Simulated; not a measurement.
# P2Pd2Sr, PBE: a self-consistent calculation at fixed positions

Program: an electronic-structure code (development build), plane waves with its own PAW datasets. The cell matches entry 1538576 of the Crystallography Open Database, at 1.017 times its volume per atom.

## Input

Lengths are in Å, energies in eV and positions fractional. Keys for the starting density, mixing and convergence are left out.

```yaml
crystal:
  lattice:
    - [0.0, 4.264531, 0.0]
    - [4.264531, 0.0, 0.0]
    - [2.132265, 2.132265, -4.886462]
  atoms:
    - { symbol: P, position: [0.386, 0.386, 0.228] }
    - { symbol: P, position: [0.614, 0.614, 0.772] }
    - { symbol: Pd, position: [0.75, 0.25, 0.5] }
    - { symbol: Pd, position: [0.25, 0.75, 0.5] }
    - { symbol: Sr, position: [0.0, 0.0, 0.0] }
kpoints:
  mp_grid: { grid: [5, 5, 4], shift: [0.5, 0.5, 0.5] }
magnetization:
  spin_polarized: false
scf:
  occupations: { method: fermi_dirac }
  lower_state_search: "off"
hamiltonian:
  pseudopotentials: { kind: paw }
  xc: pbe
basis:
  ecutwfc: 420
```

## Result

- Free energy: -19005.5027 eV per cell, -3801.1005 eV per atom (its zero depends on the PAW datasets)
- Energy extrapolated to zero smearing: -19005.4670 eV per cell
- Valence electrons: 56
- k-points at the start of the run: 30
- Spin: not polarised

Electrons near each atom are the smooth valence density's integral over a sphere (radii in Å: P 1.39, Pd 1.40, Sr 1.40). The spheres may overlap, only waves up to 11 Å⁻¹ are summed, and the values aren't ionic charges.

| Atom | Electrons |
|---|---|
| P 1 | 4.78 |
| P 2 | 4.78 |
| Pd 3 | 17.42 |
| Pd 4 | 17.42 |
| Sr 5 | 8.13 |

Long-wave Fourier components of the smooth valence density, as its integral over the cell times exp(-iG·r), in electrons:

| h k l | d, Å | Re | Im |
|---|---|---|---|
| 0 0 1 | 4.886 | -22.2 | 0.00 |
| 0 1 1 | 3.909 | 1.94 | 0.00 |
| 1 0 1 | 3.909 | 1.94 | 0.00 |
| 0 1 0 | 3.909 | 1.94 | 0.00 |
| 1 0 0 | 3.909 | 1.94 | 0.00 |
| 1 1 1 | 3.015 | -15.3 | 0.00 |
| 1 -1 0 | 3.015 | -15.3 | 0.00 |
| 0 1 2 | 2.589 | 5.04 | 0.00 |
| 0 1 -1 | 2.589 | 5.04 | 0.00 |
| 1 0 2 | 2.589 | 5.04 | 0.00 |
| 1 0 -1 | 2.589 | 5.04 | 0.00 |
| 1 1 2 | 2.566 | 24.3 | 0.00 |
| 1 1 0 | 2.566 | 24.3 | 0.00 |
| 1 -1 1 | 2.566 | 24.3 | 0.00 |

This state isn't known to be the ground state.
